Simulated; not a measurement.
# K2Li2S2Mo8, PBE: a self-consistent calculation at fixed positions

Program: an electronic-structure code (development build), plane waves with its own PAW datasets. The cell is disordered. It was generated, and needn't be a real material.

## Input

Lengths are in Å, energies in eV and positions fractional. Keys for the starting density, mixing and convergence are left out.

```yaml
crystal:
  lattice:
    - [7.340651, 0.227662, 0.183067]
    - [-0.682957, 5.885905, 0.709088]
    - [-0.84414, 0.001488, 6.631619]
  atoms:
    - { symbol: K, position: [0.005815, 0.822635, 0.482818] }
    - { symbol: K, position: [0.627043, 0.214898, 0.815378] }
    - { symbol: Li, position: [0.348738, 0.857577, 0.740942] }
    - { symbol: Li, position: [0.700754, 0.743593, 0.914563] }
    - { symbol: S, position: [0.558682, 0.438338, 0.162021] }
    - { symbol: S, position: [0.847175, 0.549806, 0.196582] }
    - { symbol: Mo, position: [0.989802, 0.444357, 0.88478] }
    - { symbol: Mo, position: [0.46226, 0.827428, 0.156472] }
    - { symbol: Mo, position: [0.290436, 0.216515, 0.022716] }
    - { symbol: Mo, position: [0.277121, 0.449167, 0.646558] }
    - { symbol: Mo, position: [0.17931, 0.511373, 0.246806] }
    - { symbol: Mo, position: [0.04838, 0.875407, 0.953345] }
    - { symbol: Mo, position: [0.410191, 0.148943, 0.419685] }
    - { symbol: Mo, position: [0.917121, 0.302336, 0.511316] }
kpoints:
  mp_grid: { grid: [3, 3, 3], shift: [0.0, 0.5, 0.0] }
magnetization:
  spin_polarized: false
scf:
  occupations: { method: fermi_dirac }
  lower_state_search: "off"
hamiltonian:
  pseudopotentials: { kind: paw }
  xc: pbe
basis:
  ecutwfc: 420
```

## Result

- Free energy: -44920.7770 eV per cell, -3208.6269 eV per atom (its zero depends on the PAW datasets)
- Energy extrapolated to zero smearing: -44920.4965 eV per cell
- Valence electrons: 148
- k-points at the start of the run: 14
- Spin: not polarised

Electrons near each atom are the smooth valence density's integral over a sphere (radii in Å: K 1.40, Li 1.40, S 1.32, Mo 1.40). The spheres may overlap, only waves up to 11 Å⁻¹ are summed, and the values aren't ionic charges.

| Atom | Electrons |
|---|---|
| K 1 | 8.05 |
| K 2 | 8.09 |
| Li 3 | 2.94 |
| Li 4 | 3.04 |
| S 5 | 5.62 |
| S 6 | 5.69 |
| Mo 7 | 12.67 |
| Mo 8 | 12.51 |
| Mo 9 | 12.84 |
| Mo 10 | 12.59 |
| Mo 11 | 12.75 |
| Mo 12 | 12.49 |
| Mo 13 | 12.52 |
| Mo 14 | 12.50 |

Long-wave Fourier components of the smooth valence density, as its integral over the cell times exp(-iG·r), in electrons:

| h k l | d, Å | Re | Im |
|---|---|---|---|
| 1 0 0 | 7.292 | 10.9 | -30.4 |
| 0 0 1 | 6.598 | 11.5 | -6.61 |
| 0 1 0 | 5.901 | -17.2 | -16.8 |
| 1 0 -1 | 5.133 | 5.63 | -15.5 |
| 1 -1 0 | 4.748 | -13.3 | -4.32 |
| 0 1 1 | 4.701 | 13.0 | 11.8 |
| 1 0 1 | 4.683 | -8.04 | 10.2 |
| 1 1 0 | 4.441 | -20.6 | 10.6 |
| 1 -1 -1 | 4.186 | 6.72 | -7.45 |
| 0 1 -1 | 4.148 | -6.88 | 11.4 |
| 1 1 1 | 3.752 | -10.7 | 1.44 |
| 2 0 0 | 3.646 | 15.6 | 12.1 |
| 1 1 -1 | 3.620 | 1.49 | -14.9 |
| 1 -1 1 | 3.590 | 4.70 | -6.50 |

This state isn't known to be the ground state.
